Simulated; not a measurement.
# RhTe, RPBE with spin-orbit coupling: a self-consistent calculation at fixed positions

Program: an electronic-structure code (development build), plane waves with its own PAW datasets. The cell is a known structure type with other elements put in, at an estimated volume. It was generated, and needn't be a real material.

## Input

Lengths are in Å, energies in eV and positions fractional. Keys for the starting density, mixing and convergence are left out.

```yaml
crystal:
  lattice:
    - [0.0, 2.95325789, 2.95325789]
    - [2.95325789, 0.0, 2.95325789]
    - [2.95325789, 2.95325789, 0.0]
  atoms:
    - { symbol: Rh, position: [0.0, 0.0, 0.0], spin: 1, spin_axis: [0.70711, 0.70711, 0.0] }
    - { symbol: Te, position: [0.5, 0.5, 0.5] }
kpoints:
  mp_grid: { grid: [5, 5, 5], shift: [0.0, 0.0, 0.0] }
magnetization:
  noncollinear: true
  spin_orbit: true
scf:
  occupations: { method: fermi_dirac }
hamiltonian:
  pseudopotentials: { kind: paw_fr }
  xc: rpbe
basis:
  ecutwfc: 420
```

## Result

- Free energy: -13403.3605 eV per cell, -6701.6803 eV per atom (its zero depends on the PAW datasets)
- Energy extrapolated to zero smearing: -13403.3288 eV per cell
- Valence electrons: 33
- k-points at the start of the run: 27
- Spin: spinor wavefunctions, with every site's spin moment under 0.01 μB

Electrons near each atom are the smooth valence density's integral over a sphere (radii in Å: Rh 1.40, Te 1.40). The spheres may overlap, only waves up to 11 Å⁻¹ are summed, and the values aren't ionic charges.

| Atom | Electrons |
|---|---|
| Rh 1 | 15.91 |
| Te 2 | 13.95 |

Long-wave Fourier components of the smooth valence density, as its integral over the cell times exp(-iG·r), in electrons:

| h k l | d, Å | Re | Im |
|---|---|---|---|
| 0 0 1 | 3.410 | 1.46 | 0.00 |
| 0 1 0 | 3.410 | 1.46 | 0.00 |
| 1 0 0 | 3.410 | 1.46 | 0.00 |
| 1 1 1 | 3.410 | 1.46 | 0.00 |
| 0 1 1 | 2.953 | 19.7 | 0.00 |
| 1 0 1 | 2.953 | 19.7 | 0.00 |
| 1 1 0 | 2.953 | 19.7 | 0.00 |
| 0 1 -1 | 2.088 | 13.5 | 0.00 |
| 1 0 -1 | 2.088 | 13.5 | 0.00 |
| 1 1 2 | 2.088 | 13.5 | 0.00 |
| 1 2 1 | 2.088 | 13.5 | 0.00 |
| 1 -1 0 | 2.088 | 13.5 | 0.00 |
| 2 1 1 | 2.088 | 13.5 | 0.00 |
| 0 1 2 | 1.781 | 0.42 | 0.00 |

This state isn't known to be the ground state.
